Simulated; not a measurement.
# Sb2Na2Ti2O, PBE: a self-consistent calculation at fixed positions

Program: an electronic-structure code (development build), plane waves with its own PAW datasets. The cell matches entry 1521710 of the Crystallography Open Database, at 1.020 times its volume per atom.

## Input

Lengths are in Å, energies in eV and positions fractional. Keys for the starting density, mixing and convergence are left out.

```yaml
crystal:
  lattice:
    - [0.0, 4.180945, 0.0]
    - [4.180945, 0.0, 0.0]
    - [2.090473, 2.090473, -8.335474]
  atoms:
    - { symbol: Sb, position: [0.12149, 0.12149, 0.75702] }
    - { symbol: Sb, position: [0.87851, 0.87851, 0.24298] }
    - { symbol: Na, position: [0.3188, 0.3188, 0.3624] }
    - { symbol: Na, position: [0.6812, 0.6812, 0.6376] }
    - { symbol: Ti, position: [0.5, 0.0, 0.0] }
    - { symbol: Ti, position: [0.0, 0.5, 0.0] }
    - { symbol: O, position: [0.5, 0.5, 0.0] }
kpoints:
  mp_grid: { grid: [5, 5, 2], shift: [0.0, 0.0, 0.5] }
magnetization:
  spin_polarized: false
scf:
  occupations: { method: fermi_dirac }
  lower_state_search: "off"
hamiltonian:
  pseudopotentials: { kind: paw }
  xc: pbe
basis:
  ecutwfc: 420
```

## Result

- Free energy: -21513.7333 eV per cell, -3073.3905 eV per atom (its zero depends on the PAW datasets)
- Energy extrapolated to zero smearing: -21513.6633 eV per cell
- Valence electrons: 78
- k-points at the start of the run: 15
- Spin: not polarised

Electrons near each atom are the smooth valence density's integral over a sphere (radii in Å: Sb 1.40, Na 1.40, Ti 1.40, O 0.95). The spheres may overlap, only waves up to 11 Å⁻¹ are summed, and the values aren't ionic charges.

| Atom | Electrons |
|---|---|
| Sb 1 | 13.26 |
| Sb 2 | 13.26 |
| Na 3 | 8.29 |
| Na 4 | 8.29 |
| Ti 5 | 10.99 |
| Ti 6 | 10.99 |
| O 7 | 5.69 |

Long-wave Fourier components of the smooth valence density, as its integral over the cell times exp(-iG·r), in electrons:

| h k l | d, Å | Re | Im |
|---|---|---|---|
| 0 0 1 | 8.335 | 18.2 | 0.00 |
| 0 0 2 | 4.168 | -1.59 | 0.00 |
| 0 1 0 | 4.055 | 4.69 | 0.00 |
| 0 1 1 | 4.055 | 4.69 | 0.00 |
| 1 0 0 | 4.055 | 4.69 | 0.00 |
| 1 0 1 | 4.055 | 4.69 | 0.00 |
| 1 0 -1 | 3.341 | -4.13 | 0.00 |
| 0 1 2 | 3.341 | -4.13 | 0.00 |
| 0 1 -1 | 3.341 | -4.13 | 0.00 |
| 1 0 2 | 3.341 | -4.13 | 0.00 |
| 1 1 1 | 2.956 | 20.9 | 0.00 |
| 1 -1 0 | 2.956 | 20.9 | 0.00 |
| 1 1 0 | 2.786 | -17.1 | 0.00 |
| 1 1 2 | 2.786 | -17.1 | 0.00 |

This state isn't known to be the ground state.
